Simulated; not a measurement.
# V3Pd, PBE: a self-consistent calculation at fixed positions

Program: an electronic-structure code (development build), plane waves with its own PAW datasets. The cell is a known structure type with other elements put in, then strained and with its atoms displaced. It was generated, and needn't be a real material.

## Input

Lengths are in Å, energies in eV and positions fractional. Keys for the starting density, mixing and convergence are left out.

```yaml
crystal:
  lattice:
    - [3.764665, 0.075454, -0.007753]
    - [0.075454, 3.72958, 0.047278]
    - [-0.007753, 0.047278, 3.958873]
  atoms:
    - { symbol: V, position: [0.964535, 0.524906, 0.478988] }
    - { symbol: V, position: [0.51025, 0.990844, 0.511714] }
    - { symbol: V, position: [0.509253, 0.502185, 0.98186] }
    - { symbol: Pd, position: [0.003731, 0.990425, 0.979269] }
kpoints:
  mp_grid: { grid: [5, 5, 5], shift: [0.5, 0.5, 0.0] }
magnetization:
  spin_polarized: false
scf:
  occupations: { method: fermi_dirac }
  lower_state_search: "off"
hamiltonian:
  pseudopotentials: { kind: paw }
  xc: pbe
basis:
  ecutwfc: 420
```

## Result

- Free energy: -15709.9189 eV per cell, -3927.4797 eV per atom (its zero depends on the PAW datasets)
- Energy extrapolated to zero smearing: -15709.8214 eV per cell
- Valence electrons: 57
- k-points at the start of the run: 63
- Spin: not polarised

Electrons near each atom are the smooth valence density's integral over a sphere (radii in Å: V 1.40, Pd 1.40). The spheres may overlap, only waves up to 11 Å⁻¹ are summed, and the values aren't ionic charges.

| Atom | Electrons |
|---|---|
| V 1 | 12.44 |
| V 2 | 12.45 |
| V 3 | 12.40 |
| Pd 4 | 17.66 |

Long-wave Fourier components of the smooth valence density, as the integral over the cell of the density times exp(-iG·r), in electrons:

| h k l | d, Å | Re | Im |
|---|---|---|---|
| 0 0 1 | 3.958 | 3.86 | 2.37 |
| 1 0 0 | 3.762 | 3.63 | 3.05 |
| 0 1 0 | 3.727 | 3.91 | 3.02 |
| 0 1 1 | 2.747 | 2.86 | 1.18 |
| 1 0 -1 | 2.733 | 3.02 | -0.97 |
| 1 0 1 | 2.720 | 3.35 | -3.09 |
| 1 1 0 | 2.703 | 2.92 | -0.66 |
| 0 1 -1 | 2.680 | 2.73 | -2.96 |
| 1 -1 0 | 2.596 | 3.37 | -3.04 |
| 1 1 1 | 2.247 | 27.7 | 2.46 |
| 1 1 -1 | 2.217 | 27.4 | -1.95 |
| 1 -1 -1 | 2.191 | 26.6 | -1.53 |
| 1 -1 1 | 2.151 | 25.6 | 2.62 |
| 0 0 2 | 1.979 | 23.3 | 3.74 |

This state isn't known to be the ground state.
